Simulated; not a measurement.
# Zr7O16, PBE +U: a self-consistent calculation at fixed positions

Program: an electronic-structure code (development build), plane waves with its own PAW datasets. The cell is a crystal's, with a point defect. It was generated, and needn't be a real material.

## Input

Lengths are in Å, energies in eV and positions fractional. Keys for the starting density, mixing and convergence are left out.

```yaml
crystal:
  lattice:
    - [0.0, 5.12901173, 5.12901173]
    - [5.12901173, 0.0, 5.12901173]
    - [5.12901173, 5.12901173, 0.0]
  atoms:
    - { symbol: Zr, position: [0.0, 0.0, 0.5] }
    - { symbol: Zr, position: [0.0, 0.5, 0.0] }
    - { symbol: Zr, position: [0.0, 0.5, 0.5] }
    - { symbol: Zr, position: [0.5, 0.0, 0.0] }
    - { symbol: Zr, position: [0.5, 0.0, 0.5] }
    - { symbol: Zr, position: [0.5, 0.5, 0.0] }
    - { symbol: Zr, position: [0.5, 0.5, 0.5] }
    - { symbol: O, position: [0.132146036, 0.132146036, 0.132146036] }
    - { symbol: O, position: [0.132146036, 0.132146036, 0.603561892] }
    - { symbol: O, position: [0.132146036, 0.603561892, 0.132146036] }
    - { symbol: O, position: [0.125, 0.625, 0.625] }
    - { symbol: O, position: [0.603561892, 0.132146036, 0.132146036] }
    - { symbol: O, position: [0.625, 0.125, 0.625] }
    - { symbol: O, position: [0.625, 0.625, 0.125] }
    - { symbol: O, position: [0.625, 0.625, 0.625] }
    - { symbol: O, position: [0.375, 0.375, 0.375] }
    - { symbol: O, position: [0.375, 0.375, 0.875] }
    - { symbol: O, position: [0.375, 0.875, 0.375] }
    - { symbol: O, position: [0.396438108, 0.867853964, 0.867853964] }
    - { symbol: O, position: [0.875, 0.375, 0.375] }
    - { symbol: O, position: [0.867853964, 0.396438108, 0.867853964] }
    - { symbol: O, position: [0.867853964, 0.867853964, 0.396438108] }
    - { symbol: O, position: [0.867853964, 0.867853964, 0.867853964] }
kpoints:
  mp_grid: { grid: [3, 3, 3], shift: [0.0, 0.0, 0.0] }
magnetization:
  spin_polarized: true
  initial_magnetization: 1.0
scf:
  occupations: { method: fermi_dirac }
hamiltonian:
  pseudopotentials: { kind: paw }
  xc: pbe
  hubbard:
    projectors: all-electron-ortho-atomic
    sites: [{ species: O, l: p, u_eff: 8.63 }]
basis:
  ecutwfc: 420
total_charge: -3
```

## Result

- Free energy: -38308.1777 eV per cell, -1665.5729 eV per atom (its zero depends on the PAW datasets)
- Energy extrapolated to zero smearing: -38308.1777 eV per cell
- Valence electrons: 183
- k-points at the start of the run: 14 (the crystal's symmetry wasn't imposed)
- Spin: collinear
- Total spin moment of the cell: about 1.0 μB

Electrons near each atom are the smooth valence density's integral over a sphere (radii in Å: Zr 1.40, O 0.95). The spheres may overlap, only waves up to 11 Å⁻¹ are summed, and the values aren't ionic charges. The spin moments are the program's own, from other spheres that don't overlap.

| Atom | Electrons | Spin moment, μB |
|---|---|---|
| Zr 1 | 10.05 | 0.00 |
| Zr 2 | 10.07 | -0.01 |
| Zr 3 | 10.07 | -0.01 |
| Zr 4 | 10.05 | 0.00 |
| Zr 5 | 10.05 | 0.00 |
| Zr 6 | 10.07 | -0.01 |
| Zr 7 | 10.00 | 0.00 |
| O 8 | 5.87 | 0.00 |
| O 9 | 5.87 | 0.00 |
| O 10 | 5.63 | 0.82 |
| O 11 | 5.94 | 0.00 |
| O 12 | 5.87 | 0.00 |
| O 13 | 5.94 | 0.01 |
| O 14 | 5.94 | 0.00 |
| O 15 | 5.94 | 0.00 |
| O 16 | 5.94 | 0.01 |
| O 17 | 5.94 | 0.01 |
| O 18 | 5.94 | 0.00 |
| O 19 | 5.87 | 0.02 |
| O 20 | 5.94 | 0.01 |
| O 21 | 5.86 | 0.01 |
| O 22 | 5.87 | 0.02 |
| O 23 | 5.87 | 0.02 |

Long-wave Fourier components of the smooth valence density, as its integral over the cell times exp(-iG·r), in electrons:

| h k l | d, Å | Re | Im |
|---|---|---|---|
| 0 0 1 | 5.923 | -11.4 | 0.21 |
| 0 1 0 | 5.923 | -11.0 | -0.16 |
| 1 0 0 | 5.923 | -11.4 | 0.21 |
| 1 1 1 | 5.923 | -11.4 | -0.21 |
| 0 1 1 | 5.129 | -12.7 | -0.34 |
| 1 0 1 | 5.129 | -12.7 | 0.34 |
| 1 1 0 | 5.129 | -12.7 | -0.34 |
| 0 1 -1 | 3.627 | -6.10 | 0.02 |
| 1 0 -1 | 3.627 | -6.74 | 0.00 |
| 1 1 2 | 3.627 | -6.74 | 0.00 |
| 1 2 1 | 3.627 | -6.10 | 0.02 |
| 1 -1 0 | 3.627 | -6.10 | -0.02 |
| 2 1 1 | 3.627 | -6.74 | 0.00 |
| 0 1 2 | 3.093 | -6.54 | -0.23 |

This state isn't known to be the ground state.
